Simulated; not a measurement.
# GaLiS4Cr, r2SCAN: a self-consistent calculation at fixed positions

Program: an electronic-structure code (development build), plane waves with its own PAW datasets. The cell is a known structure type with other elements put in, at an estimated volume. It was generated, and needn't be a real material.

## Input

Lengths are in Å, energies in eV and positions fractional. Keys for the starting density, mixing and convergence are left out.

```yaml
crystal:
  lattice:
    - [0.0, 5.69610935, 0.0]
    - [5.69610935, 0.0, 0.0]
    - [2.84805518, 2.84805518, -4.42446145]
  atoms:
    - { symbol: Ga, position: [0.75, 0.25, 0.5] }
    - { symbol: Li, position: [0.5, 0.5, 0.0] }
    - { symbol: S, position: [0.412, 0.9223, 0.7304] }
    - { symbol: S, position: [0.0777, 0.1424, 0.2696] }
    - { symbol: S, position: [0.8576, 0.3473, 0.7304] }
    - { symbol: S, position: [0.6527, 0.588, 0.2696] }
    - { symbol: Cr, position: [0.0, 0.0, 0.0] }
kpoints:
  mp_grid: { grid: [4, 4, 4], shift: [0.0, 0.0, 0.5] }
magnetization:
  spin_polarized: true
scf:
  occupations: { method: fermi_dirac }
hamiltonian:
  pseudopotentials: { kind: paw }
  xc: r2scan
basis:
  ecutwfc: 500
```

## Result

- Free energy: -11004.8570 eV per cell, -1572.1224 eV per atom (its zero depends on the PAW datasets)
- Energy extrapolated to zero smearing: -11004.8451 eV per cell
- Valence electrons: 54
- k-points at the start of the run: 32 (the crystal's symmetry wasn't imposed)
- Spin: collinear
- Total spin moment of the cell: about 2.0 μB

Electrons near each atom are the smooth valence density's integral over a sphere (radii in Å: Ga 1.40, Li 1.40, S 1.32, Cr 1.40). The spheres may overlap, only waves up to 11 Å⁻¹ are summed, and the values aren't ionic charges. The spin moments are the program's own, from other spheres that don't overlap.

| Atom | Electrons | Spin moment, μB |
|---|---|---|
| Ga 1 | 13.62 | 0.01 |
| Li 2 | 2.94 | 0.00 |
| S 3 | 5.57 | -0.09 |
| S 4 | 5.57 | -0.09 |
| S 5 | 5.57 | -0.09 |
| S 6 | 5.57 | -0.09 |
| Cr 7 | 13.25 | 2.31 |

Long-wave Fourier components of the smooth valence density, as its integral over the cell times exp(-iG·r), in electrons:

| h k l | d, Å | Re | Im |
|---|---|---|---|
| 0 1 1 | 4.790 | 9.59 | 13.5 |
| 1 0 1 | 4.790 | 9.59 | -13.5 |
| 0 1 0 | 4.790 | 9.59 | -13.5 |
| 1 0 0 | 4.790 | 9.59 | 13.5 |
| 0 0 1 | 4.425 | 0.76 | 0.00 |
| 1 -1 0 | 4.028 | 1.89 | 0.00 |
| 1 1 1 | 4.028 | 1.89 | 0.00 |
| 1 1 2 | 2.978 | 20.1 | 10.0 |
| 1 -1 1 | 2.978 | 20.1 | -10.0 |
| 1 -1 -1 | 2.978 | 20.1 | 10.0 |
| 1 1 0 | 2.978 | 20.1 | -10.0 |
| 0 2 1 | 2.848 | 10.8 | 0.00 |
| 2 0 1 | 2.848 | 10.8 | 0.00 |
| 0 1 2 | 2.619 | 6.45 | -7.37 |

This state isn't known to be the ground state.
